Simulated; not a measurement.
# Mn2O6Bi2, r2SCAN: a self-consistent calculation at fixed positions

Program: an electronic-structure code (development build), plane waves with its own PAW datasets. The cell is a known structure type with other elements put in, at an estimated volume. It was generated, and needn't be a real material.

## Input

Lengths are in Å, energies in eV and positions fractional. Keys for the starting density, mixing and convergence are left out.

```yaml
crystal:
  lattice:
    - [4.08985235, 0.0, 0.0]
    - [0.0, 4.08985235, 0.0]
    - [0.0, 0.0, 8.17970471]
  atoms:
    - { symbol: Mn, position: [0.0, 0.0, 0.0], spin: 4.0 }
    - { symbol: Mn, position: [0.0, 0.0, 0.5], spin: 4.0 }
    - { symbol: O, position: [0.5, 0.0, 0.0] }
    - { symbol: O, position: [0.5, 0.0, 0.5] }
    - { symbol: O, position: [0.0, 0.5, 0.0] }
    - { symbol: O, position: [0.0, 0.5, 0.5] }
    - { symbol: O, position: [0.0, 0.0, 0.25] }
    - { symbol: O, position: [0.0, 0.0, 0.75] }
    - { symbol: Bi, position: [0.5, 0.5, 0.25] }
    - { symbol: Bi, position: [0.5, 0.5, 0.75] }
kpoints:
  mp_grid: { grid: [5, 5, 3], shift: [0.0, 0.0, 0.5] }
magnetization:
  spin_polarized: true
scf:
  occupations: { method: fermi_dirac, width: 0.016 }
hamiltonian:
  pseudopotentials: { kind: paw }
  xc: r2scan
basis:
  ecutwfc: 500
```

## Result

- Free energy: -36039.6391 eV per cell, -3603.9639 eV per atom (its zero depends on the PAW datasets)
- Energy extrapolated to zero smearing: -36039.6382 eV per cell
- Valence electrons: 96
- k-points at the start of the run: 12
- Spin: collinear
- Total spin moment of the cell: about 7.9 μB

Electrons near each atom are the smooth valence density's integral over a sphere (radii in Å: Mn 1.40, O 0.95, Bi 1.40). The spheres may overlap, only waves up to 11 Å⁻¹ are summed, and the values aren't ionic charges. The spin moments are the program's own, from other spheres that don't overlap.

| Atom | Electrons | Spin moment, μB |
|---|---|---|
| Mn 1 | 14.64 | 3.48 |
| Mn 2 | 14.64 | 3.48 |
| O 3 | 5.60 | 0.00 |
| O 4 | 5.60 | 0.00 |
| O 5 | 5.60 | 0.00 |
| O 6 | 5.60 | 0.00 |
| O 7 | 5.60 | -0.02 |
| O 8 | 5.60 | -0.02 |
| Bi 9 | 12.25 | 0.04 |
| Bi 10 | 12.25 | 0.04 |

Long-wave Fourier components of the smooth valence density, as the integral over the cell of the density times exp(-iG·r), in electrons:

| h k l | d, Å | Re | Im |
|---|---|---|---|
| 0 0 2 | 4.090 | 14.1 | 0.00 |
| 0 1 0 | 4.090 | 14.1 | 0.00 |
| 1 0 0 | 4.090 | 14.1 | 0.00 |
| 0 1 2 | 2.892 | 26.1 | 0.00 |
| 0 1 -2 | 2.892 | 26.1 | 0.00 |
| 1 0 2 | 2.892 | 26.1 | 0.00 |
| 1 0 -2 | 2.892 | 26.1 | 0.00 |
| 1 1 0 | 2.892 | 26.1 | 0.00 |
| 1 -1 0 | 2.892 | 26.1 | 0.00 |
| 1 1 2 | 2.361 | -16.4 | 0.00 |
| 1 1 -2 | 2.361 | -16.4 | 0.00 |
| 1 -1 2 | 2.361 | -16.4 | 0.00 |
| 1 -1 -2 | 2.361 | -16.4 | 0.00 |
| 0 0 4 | 2.045 | 43.2 | 0.00 |

This state isn't known to be the ground state.
